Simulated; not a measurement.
# MnGa6Gd2, PBE: a self-consistent calculation at fixed positions

Program: an electronic-structure code (development build), plane waves with its own PAW datasets. The cell matches entry 1522449 of the Crystallography Open Database, at 1.009 times its volume per atom.

## Input

Lengths are in Å, energies in eV and positions fractional. Keys for the starting density, mixing and convergence are left out.

```yaml
crystal:
  lattice:
    - [0.0, 4.391023, 4.391023]
    - [4.391023, 0.0, 4.391023]
    - [4.391023, 4.391023, 0.0]
  atoms:
    - { symbol: Mn, position: [0.5, 0.5, 0.5] }
    - { symbol: Ga, position: [0.7812, 0.2188, 0.2188] }
    - { symbol: Ga, position: [0.2188, 0.7812, 0.2188] }
    - { symbol: Ga, position: [0.2188, 0.7812, 0.7812] }
    - { symbol: Ga, position: [0.7812, 0.2188, 0.7812] }
    - { symbol: Ga, position: [0.2188, 0.2188, 0.7812] }
    - { symbol: Ga, position: [0.7812, 0.7812, 0.2188] }
    - { symbol: Gd, position: [0.25, 0.25, 0.25] }
    - { symbol: Gd, position: [0.75, 0.75, 0.75] }
kpoints:
  mp_grid: { grid: [4, 4, 4], shift: [0.0, 0.0, 0.0] }
magnetization:
  spin_polarized: false
scf:
  occupations: { method: fermi_dirac }
  lower_state_search: "off"
hamiltonian:
  pseudopotentials: { kind: paw }
  xc: pbe
basis:
  ecutwfc: 420
```

## Result

- Free energy: -45251.8139 eV per cell, -5027.9793 eV per atom (its zero depends on the PAW datasets)
- Energy extrapolated to zero smearing: -45250.9375 eV per cell
- Valence electrons: 129
- k-points at the start of the run: 8
- Spin: not polarised

Electrons near each atom are the smooth valence density's integral over a sphere (radii in Å: Mn 1.40, Ga 1.40, Gd 1.40). The spheres may overlap, only waves up to 11 Å⁻¹ are summed, and the values aren't ionic charges.

| Atom | Electrons |
|---|---|
| Mn 1 | 14.67 |
| Ga 2 | 12.14 |
| Ga 3 | 12.14 |
| Ga 4 | 12.14 |
| Ga 5 | 12.14 |
| Ga 6 | 12.14 |
| Ga 7 | 12.14 |
| Gd 8 | 15.91 |
| Gd 9 | 15.91 |

Long-wave Fourier components of the smooth valence density, as its integral over the cell times exp(-iG·r), in electrons:

| h k l | d, Å | Re | Im |
|---|---|---|---|
| 0 1 1 | 4.391 | 8.53 | 0.00 |
| 1 0 1 | 4.391 | 8.53 | 0.00 |
| 1 1 0 | 4.391 | 8.53 | 0.00 |
| 1 -1 0 | 3.105 | 16.5 | 0.00 |
| 1 2 1 | 3.105 | 16.5 | 0.00 |
| 2 1 1 | 3.105 | 16.5 | 0.00 |
| 0 1 -1 | 3.105 | 16.5 | 0.00 |
| 1 0 -1 | 3.105 | 16.5 | 0.00 |
| 1 1 2 | 3.105 | 16.5 | 0.00 |
| 0 2 1 | 2.648 | -12.3 | 0.00 |
| 1 -1 1 | 2.648 | -12.3 | 0.00 |
| 1 -1 -1 | 2.648 | -12.3 | 0.00 |
| 2 0 1 | 2.648 | -12.3 | 0.00 |
| 0 1 2 | 2.648 | -12.3 | 0.00 |

This state isn't known to be the ground state.
